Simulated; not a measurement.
# Si4Pt4, PBE: a self-consistent calculation at fixed positions

Program: an electronic-structure code (development build), plane waves with its own PAW datasets. The cell is a known structure type with other elements put in, then strained and with its atoms displaced. It was generated, and needn't be a real material.

## Input

Lengths are in Å, energies in eV and positions fractional. Keys for the starting density, mixing and convergence are left out.

```yaml
crystal:
  lattice:
    - [4.768286, -0.005599, -0.164099]
    - [-0.005599, 4.740672, -0.126225]
    - [-0.164099, -0.126225, 4.629172]
  atoms:
    - { symbol: Si, position: [0.837831, 0.851129, 0.85737] }
    - { symbol: Si, position: [0.647214, 0.154388, 0.344249] }
    - { symbol: Si, position: [0.334377, 0.636326, 0.160345] }
    - { symbol: Si, position: [0.152664, 0.305381, 0.651109] }
    - { symbol: Pt, position: [0.149224, 0.106467, 0.150138] }
    - { symbol: Pt, position: [0.367265, 0.849963, 0.652838] }
    - { symbol: Pt, position: [0.637896, 0.310418, 0.863213] }
    - { symbol: Pt, position: [0.879326, 0.638665, 0.370487] }
kpoints:
  mp_grid: { grid: [4, 4, 4], shift: [0.5, 0.0, 0.0] }
magnetization:
  spin_polarized: false
scf:
  occupations: { method: fermi_dirac, width: 0.0146 }
  lower_state_search: "off"
hamiltonian:
  pseudopotentials: { kind: paw }
  xc: pbe
basis:
  ecutwfc: 420
```

## Result

- Free energy: -52635.2535 eV per cell, -6579.4067 eV per atom (its zero depends on the PAW datasets)
- Energy extrapolated to zero smearing: -52635.2513 eV per cell
- Valence electrons: 88
- k-points at the start of the run: 32
- Spin: not polarised

Electrons near each atom are the smooth valence density's integral over a sphere (radii in Å: Si 1.40, Pt 1.40). The spheres may overlap, only waves up to 11 Å⁻¹ are summed, and the values aren't ionic charges.

| Atom | Electrons |
|---|---|
| Si 1 | 4.21 |
| Si 2 | 3.97 |
| Si 3 | 3.92 |
| Si 4 | 3.99 |
| Pt 5 | 17.61 |
| Pt 6 | 17.53 |
| Pt 7 | 17.52 |
| Pt 8 | 17.42 |

Long-wave Fourier components of the smooth valence density, as the integral over the cell of the density times exp(-iG·r), in electrons:

| h k l | d, Å | Re | Im |
|---|---|---|---|
| 1 0 0 | 4.759 | -0.06 | -1.47 |
| 0 1 0 | 4.735 | 5.59 | -0.11 |
| 0 0 1 | 4.616 | -0.27 | 0.40 |
| 1 0 -1 | 3.436 | -0.59 | 22.0 |
| 0 1 -1 | 3.398 | 2.52 | -21.7 |
| 1 -1 0 | 3.366 | -4.92 | -21.8 |
| 1 1 0 | 3.348 | 1.40 | -15.9 |
| 0 1 1 | 3.220 | 4.88 | -19.4 |
| 1 0 1 | 3.204 | -3.62 | -21.4 |
| 1 1 -1 | 2.830 | 13.9 | -13.5 |
| 1 -1 -1 | 2.734 | 11.9 | 16.9 |
| 1 -1 1 | 2.705 | 4.72 | -18.7 |
| 1 1 1 | 2.604 | 10.1 | 15.2 |
| 2 0 0 | 2.380 | -4.79 | 0.39 |

This state isn't known to be the ground state.
